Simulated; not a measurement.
# P4Nb4Zr4, r2SCAN +U: a self-consistent calculation at fixed positions

Program: an electronic-structure code (development build), plane waves with its own PAW datasets. The cell is strained, with displaced atoms. It was generated, and needn't be a real material.

## Input

Lengths are in Å, energies in eV and positions fractional. Keys for the starting density, mixing and convergence are left out.

```yaml
crystal:
  lattice:
    - [7.40475, 0.097213, 0.076721]
    - [0.050407, 3.582206, -0.0263]
    - [0.092886, -0.061409, 8.446637]
  atoms:
    - { symbol: P, position: [0.264447, 0.243616, 0.637206] }
    - { symbol: P, position: [0.270934, 0.753869, 0.134014] }
    - { symbol: P, position: [0.742655, 0.357632, 0.873175] }
    - { symbol: P, position: [0.708829, 0.700029, 0.381956] }
    - { symbol: Nb, position: [0.135328, 0.217819, 0.894919] }
    - { symbol: Nb, position: [0.378638, 0.698516, 0.458779] }
    - { symbol: Nb, position: [0.618104, 0.236763, 0.569828] }
    - { symbol: Nb, position: [0.865, 0.695128, 0.061356] }
    - { symbol: Zr, position: [0.032776, 0.272912, 0.310588] }
    - { symbol: Zr, position: [0.479447, 0.772443, 0.833707] }
    - { symbol: Zr, position: [0.536542, 0.283275, 0.186736] }
    - { symbol: Zr, position: [0.001419, 0.781155, 0.656828] }
kpoints:
  mp_grid: { grid: [3, 5, 2], shift: [0.0, 0.5, 0.5] }
magnetization:
  spin_polarized: false
scf:
  occupations: { method: fermi_dirac }
  lower_state_search: "off"
hamiltonian:
  pseudopotentials: { kind: paw }
  xc: r2scan
  hubbard:
    projectors: all-electron-ortho-atomic
    sites: [{ species: Nb, l: d, u_eff: 3.06 }]
basis:
  ecutwfc: 500
```

## Result

- Free energy: -38066.0124 eV per cell, -3172.1677 eV per atom (its zero depends on the PAW datasets)
- Energy extrapolated to zero smearing: -38065.9249 eV per cell
- Valence electrons: 120
- k-points at the start of the run: 15
- Spin: not polarised

Electrons near each atom are the smooth valence density's integral over a sphere (radii in Å: P 1.39, Nb 1.40, Zr 1.40). The spheres may overlap, only waves up to 11 Å⁻¹ are summed, and the values aren't ionic charges.

| Atom | Electrons |
|---|---|
| P 1 | 5.20 |
| P 2 | 4.63 |
| P 3 | 5.01 |
| P 4 | 4.96 |
| Nb 5 | 11.43 |
| Nb 6 | 11.64 |
| Nb 7 | 11.60 |
| Nb 8 | 11.47 |
| Zr 9 | 9.89 |
| Zr 10 | 10.10 |
| Zr 11 | 10.07 |
| Zr 12 | 10.08 |

Eigenvalues of the Hubbard occupation matrices (for one spin):

- Nb 5 4d: 0.27 0.38 0.44 0.51 0.58
- Nb 6 4d: 0.33 0.35 0.46 0.53 0.55
- Nb 7 4d: 0.28 0.33 0.48 0.53 0.60
- Nb 8 4d: 0.25 0.28 0.52 0.57 0.58

Long-wave Fourier components of the smooth valence density, as its integral over the cell times exp(-iG·r), in electrons:

| h k l | d, Å | Re | Im |
|---|---|---|---|
| 0 0 1 | 8.444 | -2.33 | 3.42 |
| 1 0 0 | 7.401 | -3.70 | -1.50 |
| 1 0 1 | 5.627 | 14.1 | 3.25 |
| 1 0 -1 | 5.507 | 5.75 | 1.97 |
| 0 0 2 | 4.222 | 3.34 | -0.64 |
| 1 0 2 | 3.702 | 7.08 | 2.84 |
| 2 0 0 | 3.701 | 16.9 | -4.88 |
| 1 0 -2 | 3.634 | -13.7 | 2.84 |
| 0 1 0 | 3.581 | -5.43 | -0.21 |
| 2 0 1 | 3.417 | 2.59 | 1.81 |
| 2 0 -1 | 3.363 | -8.93 | 2.61 |
| 0 1 -1 | 3.315 | 4.63 | -5.97 |
| 0 1 1 | 3.279 | -5.31 | 6.69 |
| 1 1 0 | 3.259 | 1.51 | -3.84 |

This state isn't known to be the ground state.
